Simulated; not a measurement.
# Cu2CaS2, r2SCAN: a self-consistent calculation at fixed positions

Program: an electronic-structure code (development build), plane waves with its own PAW datasets. The cell is strained, with displaced atoms. It was generated, and needn't be a real material.

## Input

Lengths are in Å, energies in eV and positions fractional. Keys for the starting density, mixing and convergence are left out.

```yaml
crystal:
  lattice:
    - [2.054887, 3.482228, 0.014694]
    - [-2.028476, 3.46698, -0.0359]
    - [0.083764, -0.020269, 6.358731]
  atoms:
    - { symbol: Cu, position: [0.345735, 0.269236, 0.326454] }
    - { symbol: Cu, position: [0.619438, 0.769206, 0.612329] }
    - { symbol: Ca, position: [0.084604, 0.916723, 0.020133] }
    - { symbol: S, position: [0.250842, 0.344389, 0.751458] }
    - { symbol: S, position: [0.71442, 0.589109, 0.282564] }
kpoints:
  mp_grid: { grid: [5, 5, 3], shift: [0.0, 0.5, 0.5] }
magnetization:
  spin_polarized: false
scf:
  occupations: { method: gaussian, width: 0.0205 }
  lower_state_search: "off"
hamiltonian:
  pseudopotentials: { kind: paw }
  xc: r2scan
basis:
  ecutwfc: 500
```

## Result

- Free energy: -16900.6200 eV per cell, -3380.1240 eV per atom (its zero depends on the PAW datasets)
- Energy extrapolated to zero smearing: -16900.6200 eV per cell
- Valence electrons: 60
- k-points at the start of the run: 38
- Spin: not polarised

Electrons near each atom are the smooth valence density's integral over a sphere (radii in Å: Cu 1.40, Ca 1.40, S 1.32). The spheres may overlap, only waves up to 11 Å⁻¹ are summed, and the values aren't ionic charges.

| Atom | Electrons |
|---|---|
| Cu 1 | 18.65 |
| Cu 2 | 18.74 |
| Ca 3 | 8.51 |
| S 4 | 5.47 |
| S 5 | 5.60 |

Long-wave Fourier components of the smooth valence density, as its integral over the cell times exp(-iG·r), in electrons:

| h k l | d, Å | Re | Im |
|---|---|---|---|
| 0 0 1 | 6.357 | -14.3 | -5.12 |
| 1 0 0 | 3.532 | -15.5 | -5.62 |
| 0 1 0 | 3.508 | 0.76 | 2.09 |
| 1 1 0 | 3.474 | -21.0 | -1.04 |
| 0 0 2 | 3.179 | -6.11 | -2.81 |
| 1 0 1 | 3.112 | 4.94 | -5.20 |
| 0 1 -1 | 3.105 | 23.2 | -4.75 |
| 1 0 -1 | 3.063 | 29.3 | -5.92 |
| 1 1 -1 | 3.057 | 8.74 | 2.79 |
| 1 1 1 | 3.041 | 30.0 | 3.62 |
| 0 1 1 | 3.039 | -13.6 | 0.93 |
| 0 1 -2 | 2.386 | -16.5 | 16.5 |
| 1 0 2 | 2.385 | 23.2 | 7.72 |
| 1 1 -2 | 2.353 | 24.5 | -6.19 |

This state isn't known to be the ground state.
